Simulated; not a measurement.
# Hg3Sc, PBE: a self-consistent calculation at fixed positions

Program: an electronic-structure code (development build), plane waves with its own PAW datasets. The cell is a known structure type with other elements put in, at an estimated volume. It was generated, and needn't be a real material.

## Input

Lengths are in Å, energies in eV and positions fractional. Keys for the starting density, mixing and convergence are left out.

```yaml
crystal:
  lattice:
    - [4.411662, 0.0, 0.0]
    - [0.0, 4.411662, 0.0]
    - [0.0, 0.0, 4.411662]
  atoms:
    - { symbol: Hg, position: [0.0, 0.5, 0.5] }
    - { symbol: Hg, position: [0.5, 0.0, 0.5] }
    - { symbol: Hg, position: [0.5, 0.5, 0.0] }
    - { symbol: Sc, position: [0.0, 0.0, 0.0] }
kpoints:
  mp_grid: { grid: [4, 4, 4], shift: [0.5, 0.5, 0.5] }
magnetization:
  spin_polarized: false
scf:
  occupations: { method: fermi_dirac }
  lower_state_search: "off"
hamiltonian:
  pseudopotentials: { kind: paw }
  xc: pbe
basis:
  ecutwfc: 420
```

## Result

- Free energy: -43577.1897 eV per cell, -10894.2974 eV per atom (its zero depends on the PAW datasets)
- Energy extrapolated to zero smearing: -43577.1426 eV per cell
- Valence electrons: 71
- k-points at the start of the run: 4
- Spin: not polarised

Electrons near each atom are the smooth valence density's integral over a sphere (radii in Å: Hg 1.40, Sc 1.40). The spheres may overlap, only waves up to 11 Å⁻¹ are summed, and the values aren't ionic charges.

| Atom | Electrons |
|---|---|
| Hg 1 | 18.64 |
| Hg 2 | 18.64 |
| Hg 3 | 18.64 |
| Sc 4 | 9.41 |

Long-wave Fourier components of the smooth valence density, as the integral over the cell of the density times exp(-iG·r), in electrons:

| h k l | d, Å | Re | Im |
|---|---|---|---|
| 0 0 1 | 4.412 | -7.72 | 0.00 |
| 0 1 0 | 4.412 | -7.72 | 0.00 |
| 1 0 0 | 4.412 | -7.72 | 0.00 |
| 0 1 1 | 3.119 | -6.46 | 0.00 |
| 0 1 -1 | 3.119 | -6.46 | 0.00 |
| 1 0 1 | 3.119 | -6.46 | 0.00 |
| 1 0 -1 | 3.119 | -6.46 | 0.00 |
| 1 1 0 | 3.119 | -6.46 | 0.00 |
| 1 -1 0 | 3.119 | -6.46 | 0.00 |
| 1 1 1 | 2.547 | 37.4 | 0.00 |
| 1 1 -1 | 2.547 | 37.4 | 0.00 |
| 1 -1 1 | 2.547 | 37.4 | 0.00 |
| 1 -1 -1 | 2.547 | 37.4 | 0.00 |
| 0 0 2 | 2.206 | 31.4 | 0.00 |

This state isn't known to be the ground state.
